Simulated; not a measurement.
# Pb2LaZn2, HSE06 with spin-orbit coupling: a self-consistent calculation at fixed positions

Program: an electronic-structure code (development build), plane waves with its own PAW datasets. The cell is a known structure type with other elements put in, then strained and with its atoms displaced. It was generated, and needn't be a real material.

## Input

Lengths are in Å, energies in eV and positions fractional. Keys for the starting density, mixing and convergence are left out.

```yaml
crystal:
  lattice:
    - [0.001519, 4.732296, 0.009075]
    - [4.6815, 0.001519, -0.145546]
    - [2.528275, 2.355262, -6.06717]
  atoms:
    - { symbol: Pb, position: [0.766213, 0.259287, 0.492543] }
    - { symbol: Pb, position: [0.25133, 0.744298, 0.513009] }
    - { symbol: La, position: [0.009225, 0.001057, 0.994745] }
    - { symbol: Zn, position: [0.378503, 0.373075, 0.252452] }
    - { symbol: Zn, position: [0.622343, 0.618929, 0.739355] }
kpoints:
  mp_grid: { grid: [2, 3, 2], shift: [0, 0, 0] }
magnetization:
  noncollinear: true
  spin_orbit: true
scf:
  occupations: { method: gaussian, width: 0.0436 }
hamiltonian:
  pseudopotentials: { kind: paw_fr }
  xc: hse06
basis:
  ecutwfc: 420
```

## Result

The hybrid ran on the mesh above. Its free energy and density were then corrected to a 4×4×3 mesh, by adding the change that a PBE run showed between the two meshes.

- Free energy: -36732.1341 eV per cell, -7346.4268 eV per atom (its zero depends on the PAW datasets)
- Valence electrons: 63
- k-points at the start of the run: 8
- Spin: spinor wavefunctions, with every site's spin moment under 0.01 μB

Electrons near each atom are the smooth valence density's integral over a sphere (radii in Å: Pb 1.40, La 1.40, Zn 1.40). The spheres may overlap, only waves up to 11 Å⁻¹ are summed, and the values aren't ionic charges.

| Atom | Electrons |
|---|---|
| Pb 1 | 12.19 |
| Pb 2 | 12.22 |
| La 3 | 8.04 |
| Zn 4 | 11.18 |
| Zn 5 | 11.23 |

Long-wave Fourier components of the smooth valence density, as its integral over the cell times exp(-iG·r), in electrons:

| h k l | d, Å | Re | Im |
|---|---|---|---|
| 0 0 1 | 5.990 | -16.2 | 0.66 |
| 0 1 1 | 4.450 | -7.26 | -0.49 |
| 1 0 0 | 4.407 | -7.11 | -0.39 |
| 1 0 1 | 4.396 | -6.55 | -0.49 |
| 0 1 0 | 4.266 | -8.94 | -0.39 |
| 1 1 1 | 3.327 | 5.66 | 2.11 |
| 1 -1 0 | 3.324 | 5.67 | 0.00 |
| 0 1 2 | 3.134 | 18.8 | 1.22 |
| 1 0 -1 | 3.058 | 14.6 | -0.65 |
| 1 0 2 | 3.046 | 15.9 | 0.79 |
| 0 0 2 | 2.995 | 1.92 | -1.12 |
| 1 -1 -1 | 2.966 | 18.1 | -0.69 |
| 1 1 2 | 2.961 | 16.6 | -1.63 |
| 0 1 -1 | 2.947 | 17.5 | -0.15 |

This state isn't known to be the ground state.
